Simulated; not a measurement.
# Ag2F6Rb2, r2SCAN: a self-consistent calculation at fixed positions

Program: an electronic-structure code (development build), plane waves with its own PAW datasets. The cell is strained, with displaced atoms. It was generated, and needn't be a real material.

## Input

Lengths are in Å, energies in eV and positions fractional. Keys for the starting density, mixing and convergence are left out.

```yaml
crystal:
  lattice:
    - [-3.195548, 3.127215, 4.278481]
    - [3.154531, -3.189945, 4.294779]
    - [3.265034, 3.25943, -4.325566]
  atoms:
    - { symbol: Ag, position: [0.487573, 0.005862, 0.483687] }
    - { symbol: Ag, position: [0.981443, 0.510596, 0.524232] }
    - { symbol: F, position: [0.746316, 0.237105, 0.504141] }
    - { symbol: F, position: [0.255715, 0.721482, 0.493242] }
    - { symbol: Rb, position: [0.237014, 0.219184, 0.971681] }
    - { symbol: Rb, position: [0.7317, 0.743783, 0.011557] }
    - { symbol: F, position: [0.714945, 0.247336, 0.959149] }
    - { symbol: F, position: [0.183272, 0.252595, 0.458119] }
    - { symbol: F, position: [0.255062, 0.766281, 0.01367] }
    - { symbol: F, position: [0.76454, 0.713859, 0.499672] }
kpoints:
  mp_grid: { grid: [4, 4, 4], shift: [0.0, 0.0, 0.5] }
magnetization:
  spin_polarized: false
scf:
  occupations: { method: fermi_dirac, width: 0.0208 }
  lower_state_search: "off"
hamiltonian:
  pseudopotentials: { kind: paw }
  xc: r2scan
basis:
  ecutwfc: 500
```

## Result

- Free energy: -26624.9340 eV per cell, -2662.4934 eV per atom (its zero depends on the PAW datasets)
- Energy extrapolated to zero smearing: -26624.9314 eV per cell
- Valence electrons: 98
- k-points at the start of the run: 32
- Spin: not polarised

Electrons near each atom are the smooth valence density's integral over a sphere (radii in Å: Ag 1.40, F 0.96, Rb 1.40). The spheres may overlap, only waves up to 11 Å⁻¹ are summed, and the values aren't ionic charges.

| Atom | Electrons |
|---|---|
| Ag 1 | 17.94 |
| Ag 2 | 18.20 |
| F 3 | 6.72 |
| F 4 | 6.66 |
| Rb 5 | 7.44 |
| Rb 6 | 7.44 |
| F 7 | 6.67 |
| F 8 | 6.68 |
| F 9 | 6.70 |
| F 10 | 6.74 |

Long-wave Fourier components of the smooth valence density, as the integral over the cell of the density times exp(-iG·r), in electrons:

| h k l | d, Å | Re | Im |
|---|---|---|---|
| 1 0 -1 | 5.161 | -1.45 | -4.68 |
| 0 1 -1 | 5.157 | 1.45 | 3.63 |
| 0 1 0 | 5.115 | -0.38 | 0.29 |
| 1 0 0 | 5.085 | 0.92 | 0.94 |
| 0 0 1 | 4.576 | -31.3 | 0.69 |
| 1 -1 0 | 4.479 | -31.7 | -4.08 |
| 1 1 -1 | 4.286 | 31.0 | 0.05 |
| 1 -1 -1 | 3.209 | 23.0 | 2.44 |
| 1 -1 1 | 3.192 | 25.5 | -2.27 |
| 1 1 -2 | 3.155 | -22.5 | -3.50 |
| 0 2 -1 | 3.102 | -23.8 | 5.98 |
| 1 1 0 | 3.102 | -22.7 | -4.04 |
| 2 0 -1 | 3.091 | -22.9 | -6.11 |
| 1 0 -2 | 2.753 | -1.83 | 6.17 |

This state isn't known to be the ground state.
